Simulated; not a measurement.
# GaMn3C, PBE: a self-consistent calculation at fixed positions

Program: an electronic-structure code (development build), plane waves with its own PAW datasets. The cell matches entry 1008110 of the Crystallography Open Database, at 1.036 times its volume per atom.

## Input

Lengths are in Å, energies in eV and positions fractional. Keys for the starting density, mixing and convergence are left out.

```yaml
crystal:
  lattice:
    - [3.942244, 0.0, 0.0]
    - [0.0, 3.942244, 0.0]
    - [0.0, 0.0, 3.942244]
  atoms:
    - { symbol: Ga, position: [0.0, 0.0, 0.0] }
    - { symbol: Mn, position: [0.0, 0.5, 0.5] }
    - { symbol: Mn, position: [0.5, 0.0, 0.5] }
    - { symbol: Mn, position: [0.5, 0.5, 0.0] }
    - { symbol: C, position: [0.5, 0.5, 0.5] }
kpoints:
  mp_grid: { grid: [5, 5, 5], shift: [0.0, 0.0, 0.0] }
magnetization:
  spin_polarized: false
scf:
  occupations: { method: fermi_dirac }
  lower_state_search: "off"
hamiltonian:
  pseudopotentials: { kind: paw }
  xc: pbe
basis:
  ecutwfc: 420
```

## Result

- Free energy: -15730.1386 eV per cell, -3146.0277 eV per atom (its zero depends on the PAW datasets)
- Energy extrapolated to zero smearing: -15729.9768 eV per cell
- Valence electrons: 62
- k-points at the start of the run: 10
- Spin: not polarised

Electrons near each atom are the smooth valence density's integral over a sphere (radii in Å: Ga 1.40, Mn 1.40, C 1.06). The spheres may overlap, only waves up to 11 Å⁻¹ are summed, and the values aren't ionic charges.

| Atom | Electrons |
|---|---|
| Ga 1 | 12.02 |
| Mn 2 | 14.88 |
| Mn 3 | 14.88 |
| Mn 4 | 14.88 |
| C 5 | 4.16 |

Long-wave Fourier components of the smooth valence density, as its integral over the cell times exp(-iG·r), in electrons:

| h k l | d, Å | Re | Im |
|---|---|---|---|
| 0 0 1 | 3.942 | -4.58 | 0.00 |
| 0 1 0 | 3.942 | -4.58 | 0.00 |
| 1 0 0 | 3.942 | -4.58 | 0.00 |
| 0 1 1 | 2.788 | 0.94 | 0.00 |
| 0 1 -1 | 2.788 | 0.94 | 0.00 |
| 1 0 1 | 2.788 | 0.94 | 0.00 |
| 1 0 -1 | 2.788 | 0.94 | 0.00 |
| 1 1 0 | 2.788 | 0.94 | 0.00 |
| 1 -1 0 | 2.788 | 0.94 | 0.00 |
| 1 1 1 | 2.276 | 31.3 | 0.00 |
| 1 1 -1 | 2.276 | 31.3 | 0.00 |
| 1 -1 1 | 2.276 | 31.3 | 0.00 |
| 1 -1 -1 | 2.276 | 31.3 | 0.00 |
| 0 0 2 | 1.971 | 30.0 | 0.00 |

This state isn't known to be the ground state.
